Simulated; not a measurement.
# Au3Lu3, a composed functional: a self-consistent calculation at fixed positions

Program: an electronic-structure code (development build), plane waves with its own PAW datasets. The cell is a slab in vacuum. It was generated, and needn't be a real material.

## Input

Lengths are in Å, energies in eV and positions fractional. Keys for the starting density, mixing and convergence are left out.

```yaml
crystal:
  lattice:
    - [4.974706, 0.0, 0.0]
    - [-2.493154, -4.347826, 0.0]
    - [0.0, 0.0, 22.24966479]
  atoms:
    - { symbol: Au, position: [0.207801, 0.715976, 0.42545056] }
    - { symbol: Au, position: [0.562238, 0.35773, 0.52377925] }
    - { symbol: Au, position: [0.888763, 0.013266, 0.61797177] }
    - { symbol: Lu, position: [0.580825, 0.46604, 0.38202823] }
    - { symbol: Lu, position: [0.877917, 0.038583, 0.47398468] }
    - { symbol: Lu, position: [0.221788, 0.740036, 0.56506701] }
kpoints:
  mp_grid: { grid: [4, 4, 1], shift: [0.0, 0.0, 0.0] }
magnetization:
  spin_polarized: false
scf:
  occupations: { method: fermi_dirac, width: 0.0218 }
  lower_state_search: "off"
hamiltonian:
  pseudopotentials: { kind: paw }
  xc: { exchange: { b88: 0.27, pbe: 0.73 }, correlation: pbe }
efield:
  axis: 3
  dipole_correction: true
basis:
  ecutwfc: 420
```

## Result

- Free energy: -83708.0561 eV per cell, -13951.3427 eV per atom (its zero depends on the PAW datasets)
- Energy extrapolated to zero smearing: -83708.0496 eV per cell
- Valence electrons: 132
- k-points at the start of the run: 10
- Spin: not polarised

Electrons near each atom are the smooth valence density's integral over a sphere (radii in Å: Au 1.40, Lu 1.40). The spheres may overlap, only waves up to 11 Å⁻¹ are summed, and the values aren't ionic charges.

| Atom | Electrons |
|---|---|
| Au 1 | 17.88 |
| Au 2 | 17.87 |
| Au 3 | 17.74 |
| Lu 4 | 22.71 |
| Lu 5 | 22.81 |
| Lu 6 | 22.75 |

Long-wave Fourier components of the smooth valence density, as its integral over the cell times exp(-iG·r), in electrons:

| h k l | d, Å | Re | Im |
|---|---|---|---|
| 0 0 1 | 22.250 | -115 | -3.87 |
| 0 0 2 | 11.125 | 71.5 | 5.34 |
| 0 0 3 | 7.417 | -22.3 | -3.41 |
| 0 0 4 | 5.562 | -13.0 | -1.01 |
| 0 0 5 | 4.450 | 25.0 | 5.64 |
| 0 1 0 | 4.348 | 1.13 | 12.8 |
| 1 -1 0 | 4.321 | 5.73 | -3.05 |
| 1 0 0 | 4.316 | 2.13 | 4.85 |
| 0 1 1 | 4.267 | -5.05 | 8.33 |
| 0 1 -1 | 4.267 | -0.18 | -30.6 |
| 1 -1 1 | 4.241 | -12.5 | -3.20 |
| 1 -1 -1 | 4.241 | 8.30 | 7.41 |
| 1 0 1 | 4.237 | -0.05 | 11.9 |
| 1 0 -1 | 4.237 | -5.81 | -17.3 |

This state isn't known to be the ground state.
